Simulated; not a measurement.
# AgCl, PBE0: a self-consistent calculation at fixed positions

Program: an electronic-structure code (development build), plane waves with its own PAW datasets. The cell is a known structure type with other elements put in, then strained and with its atoms displaced. It was generated, and needn't be a real material.

## Input

Lengths are in Å, energies in eV and positions fractional. Keys for the starting density, mixing and convergence are left out.

```yaml
crystal:
  lattice:
    - [-0.025305, 2.804848, 2.845408]
    - [2.82011, -0.034822, 2.854925]
    - [2.799371, 2.793625, -0.014083]
  atoms:
    - { symbol: Ag, position: [0.043808, 0.847637, 0.081483] }
    - { symbol: Cl, position: [0.637062, 0.448911, 0.393224] }
kpoints:
  mp_grid: { grid: [3, 3, 3], shift: [0, 0, 0] }
magnetization:
  spin_polarized: false
scf:
  occupations: { method: fermi_dirac }
hamiltonian:
  pseudopotentials: { kind: paw }
  xc: pbe0
basis:
  ecutwfc: 420
```

## Result

The hybrid ran on the mesh above. Its free energy and density were then corrected to a 6×6×6 mesh, by adding the change that a PBE run showed between the two meshes.

- Free energy: -8674.4552 eV per cell, -4337.2276 eV per atom (its zero depends on the PAW datasets)
- Valence electrons: 26
- k-points at the start of the run: 14
- Spin: not polarised

Electrons near each atom are the smooth valence density's integral over a sphere (radii in Å: Ag 1.40, Cl 1.28). The spheres may overlap, only waves up to 11 Å⁻¹ are summed, and the values aren't ionic charges.

| Atom | Electrons |
|---|---|
| Ag 1 | 17.99 |
| Cl 2 | 6.30 |

Long-wave Fourier components of the smooth valence density, as its integral over the cell times exp(-iG·r), in electrons:

| h k l | d, Å | Re | Im |
|---|---|---|---|
| 0 1 0 | 3.295 | 3.97 | 9.79 |
| 1 0 0 | 3.281 | 10.4 | -0.64 |
| 0 0 1 | 3.263 | 8.62 | -9.04 |
| 1 1 1 | 3.241 | 9.29 | 1.76 |
| 1 1 0 | 2.857 | 12.3 | 6.09 |
| 0 1 1 | 2.822 | 12.7 | 7.89 |
| 1 0 1 | 2.816 | 11.7 | -9.19 |
| 0 1 -1 | 2.014 | 2.18 | 8.06 |
| 1 -1 0 | 2.010 | 3.36 | -9.34 |
| 1 0 -1 | 2.010 | 8.36 | 0.62 |
| 1 2 1 | 2.006 | 4.90 | 8.33 |
| 2 1 1 | 1.997 | 9.46 | -1.80 |
| 1 1 2 | 1.977 | 8.77 | -1.86 |
| 1 2 0 | 1.724 | -1.14 | 6.89 |

This state isn't known to be the ground state.
